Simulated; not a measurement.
# CsHgBr3, PBE: a self-consistent calculation at fixed positions

Program: an electronic-structure code (development build), plane waves with its own PAW datasets. The cell is strained, with displaced atoms. It was generated, and needn't be a real material.

## Input

Lengths are in Å, energies in eV and positions fractional. Keys for the starting density, mixing and convergence are left out.

```yaml
crystal:
  lattice:
    - [5.772269, -0.001416, -0.028149]
    - [-0.001416, 5.702123, -0.073829]
    - [-0.028149, -0.073829, 5.607568]
  atoms:
    - { symbol: Cs, position: [0.985509, 0.049743, 0.040316] }
    - { symbol: Hg, position: [0.543356, 0.482139, 0.485249] }
    - { symbol: Br, position: [0.985465, 0.418598, 0.484572] }
    - { symbol: Br, position: [0.49351, 0.027834, 0.431666] }
    - { symbol: Br, position: [0.527193, 0.456111, 0.00686] }
kpoints:
  mp_grid: { grid: [3, 3, 3], shift: [0.5, 0.0, 0.0] }
magnetization:
  spin_polarized: false
scf:
  occupations: { method: fermi_dirac, width: 0.0211 }
  lower_state_search: "off"
hamiltonian:
  pseudopotentials: { kind: paw }
  xc: pbe
basis:
  ecutwfc: 420
```

## Result

- Free energy: -27838.0855 eV per cell, -5567.6171 eV per atom (its zero depends on the PAW datasets)
- Energy extrapolated to zero smearing: -27838.0855 eV per cell
- Valence electrons: 50
- k-points at the start of the run: 14
- Spin: not polarised

Electrons near each atom are the smooth valence density's integral over a sphere (radii in Å: Cs 1.40, Hg 1.40, Br 1.40). The spheres may overlap, only waves up to 11 Å⁻¹ are summed, and the values aren't ionic charges.

| Atom | Electrons |
|---|---|
| Cs 1 | 6.69 |
| Hg 2 | 18.47 |
| Br 3 | 6.10 |
| Br 4 | 6.08 |
| Br 5 | 6.06 |

Long-wave Fourier components of the smooth valence density, as its integral over the cell times exp(-iG·r), in electrons:

| h k l | d, Å | Re | Im |
|---|---|---|---|
| 1 0 0 | 5.772 | -15.8 | 6.46 |
| 0 1 0 | 5.701 | -15.7 | -9.08 |
| 0 0 1 | 5.606 | -15.9 | -6.22 |
| 1 -1 0 | 4.057 | 14.0 | -4.83 |
| 1 1 0 | 4.055 | 15.9 | -4.92 |
| 0 1 -1 | 4.050 | 16.1 | 2.87 |
| 1 0 -1 | 4.042 | 13.8 | -4.85 |
| 1 0 1 | 4.002 | 14.7 | -1.40 |
| 0 1 1 | 3.946 | 13.7 | 0.92 |
| 1 1 -1 | 3.326 | -0.18 | 3.82 |
| 1 -1 1 | 3.305 | -0.40 | 3.78 |
| 1 -1 -1 | 3.269 | 0.18 | 4.62 |
| 1 1 1 | 3.246 | -1.20 | 2.58 |
| 2 0 0 | 2.886 | 20.7 | -5.94 |

This state isn't known to be the ground state.
